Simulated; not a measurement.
# Sr2H2Br2, a composed functional +U: a self-consistent calculation at fixed positions

Program: an electronic-structure code (development build), plane waves with its own PAW datasets. The cell is a known structure type with other elements put in, at an estimated volume. It was generated, and needn't be a real material.

## Input

Lengths are in Å, energies in eV and positions fractional. Keys for the starting density, mixing and convergence are left out.

```yaml
crystal:
  lattice:
    - [3.953543, 0.0, 0.0]
    - [0.0, 3.953543, 0.0]
    - [0.0, 0.0, 8.106914]
  atoms:
    - { symbol: Sr, position: [0.0, 0.5, 0.14] }
    - { symbol: Sr, position: [0.5, 0.0, 0.86] }
    - { symbol: H, position: [0.0, 0.0, 0.0] }
    - { symbol: H, position: [0.5, 0.5, 0.0] }
    - { symbol: Br, position: [0.0, 0.5, 0.67] }
    - { symbol: Br, position: [0.5, 0.0, 0.33] }
kpoints:
  mp_grid: { grid: [5, 5, 3], shift: [0.5, 0.5, 0.5] }
magnetization:
  spin_polarized: false
scf:
  occupations: { method: fermi_dirac }
  lower_state_search: "off"
hamiltonian:
  pseudopotentials: { kind: paw }
  xc: { exchange: r2scan, correlation: pbe }
  hubbard:
    projectors: all-electron-ortho-atomic
    sites: [{ species: Br, l: p, u_eff: 3.49 }]
basis:
  ecutwfc: 500
```

## Result

- Free energy: -12734.9027 eV per cell, -2122.4838 eV per atom (its zero depends on the PAW datasets)
- Energy extrapolated to zero smearing: -12734.9027 eV per cell
- Valence electrons: 36
- k-points at the start of the run: 12
- Spin: not polarised

Electrons near each atom are the smooth valence density's integral over a sphere (radii in Å: Sr 1.40, H 0.66, Br 1.40). The spheres may overlap, only waves up to 11 Å⁻¹ are summed, and the values aren't ionic charges.

| Atom | Electrons |
|---|---|
| Sr 1 | 8.08 |
| Sr 2 | 8.08 |
| H 3 | 0.74 |
| H 4 | 0.74 |
| Br 5 | 6.20 |
| Br 6 | 6.20 |

Eigenvalues of the Hubbard occupation matrices (for one spin):

- Br 5 4p: 0.97 0.97 0.97
- Br 6 4p: 0.97 0.97 0.97

Long-wave Fourier components of the smooth valence density, as its integral over the cell times exp(-iG·r), in electrons:

| h k l | d, Å | Re | Im |
|---|---|---|---|
| 0 0 1 | 8.107 | 6.95 | 0.00 |
| 0 0 2 | 4.053 | -5.08 | 0.00 |
| 0 1 1 | 3.554 | 0.00 | 1.75 |
| 0 1 -1 | 3.554 | 0.00 | -1.75 |
| 1 0 1 | 3.554 | 0.00 | -1.75 |
| 1 0 -1 | 3.554 | 0.00 | 1.75 |
| 0 1 2 | 2.830 | 0.00 | 12.9 |
| 0 1 -2 | 2.830 | 0.00 | -12.9 |
| 1 0 2 | 2.830 | 0.00 | -12.9 |
| 1 0 -2 | 2.830 | 0.00 | 12.9 |
| 1 1 0 | 2.796 | -11.8 | 0.00 |
| 1 -1 0 | 2.796 | -11.8 | 0.00 |
| 0 0 3 | 2.702 | -1.04 | 0.00 |
| 1 1 1 | 2.643 | -1.41 | 0.00 |

This state isn't known to be the ground state.
